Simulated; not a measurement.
# Nb2Ni2B2, a composed functional: a self-consistent calculation at fixed positions

Program: an electronic-structure code (development build), plane waves with its own PAW datasets. The cell is a crystal's, with a point defect. It was generated, and needn't be a real material.

## Input

Lengths are in Å, energies in eV and positions fractional. Keys for the starting density, mixing and convergence are left out.

```yaml
crystal:
  lattice:
    - [3.276694, -0.030979, -0.013656]
    - [1.702097, -6.939969, 0.022513]
    - [0.013016, 0.013591, -3.129283]
  atoms:
    - { symbol: Nb, position: [0.290233, 0.438583, 0.745335] }
    - { symbol: Ni, position: [0.703566, 0.594743, 0.232291] }
    - { symbol: B, position: [0.449049, 0.062469, 0.793577] }
    - { symbol: B, position: [0.46913, 0.899152, 0.22641] }
    - { symbol: Nb, position: [0.16888, 0.793482, 0.790927] }
    - { symbol: Ni, position: [0.830415, 0.215689, 0.229334] }
kpoints:
  mp_grid: { grid: [4, 2, 4], shift: [0, 0, 0] }
magnetization:
  spin_polarized: false
scf:
  occupations: { method: fermi_dirac, width: 0.1219 }
hamiltonian:
  pseudopotentials: { kind: paw }
  xc: { preset: r2scan0, exx: 0.08 }
basis:
  ecutwfc: 500
```

## Result

The hybrid ran on the mesh above. Its free energy and density were then corrected to a 6×3×6 mesh, by adding the change that an r2SCAN run showed between the two meshes.

- Free energy: -21126.7152 eV per cell, -3521.1192 eV per atom (its zero depends on the PAW datasets)
- Valence electrons: 68
- k-points at the start of the run: 20
- Spin: not polarised

Electrons near each atom are the smooth valence density's integral over a sphere (radii in Å: Nb 1.40, Ni 1.38, B 1.15). The spheres may overlap, only waves up to 11 Å⁻¹ are summed, and the values aren't ionic charges.

| Atom | Electrons |
|---|---|
| Nb 1 | 11.62 |
| Ni 2 | 18.49 |
| B 3 | 2.74 |
| B 4 | 3.33 |
| Nb 5 | 12.02 |
| Ni 6 | 17.67 |

Long-wave Fourier components of the smooth valence density, as the integral over the cell of the density times exp(-iG·r), in electrons:

| h k l | d, Å | Re | Im |
|---|---|---|---|
| 0 1 0 | 6.923 | -13.4 | 0.16 |
| 0 2 0 | 3.462 | -7.28 | -9.56 |
| 1 1 0 | 3.202 | 13.0 | -9.66 |
| 1 0 0 | 3.175 | 1.51 | 11.5 |
| 0 0 1 | 3.129 | 5.67 | -13.8 |
| 0 1 -1 | 2.861 | 8.07 | -3.18 |
| 0 1 1 | 2.842 | -7.58 | 4.76 |
| 1 2 0 | 2.696 | 11.3 | -4.70 |
| 1 -1 0 | 2.648 | -2.39 | 0.61 |
| 0 2 -1 | 2.331 | 18.3 | -7.38 |
| 0 2 1 | 2.311 | -21.8 | 4.69 |
| 0 3 0 | 2.308 | -9.88 | 13.5 |
| 1 1 1 | 2.245 | -18.4 | -5.62 |
| 1 0 1 | 2.240 | 29.8 | 0.43 |

This state isn't known to be the ground state. Spin polarisation was switched off, and a magnetic state may lie much lower.
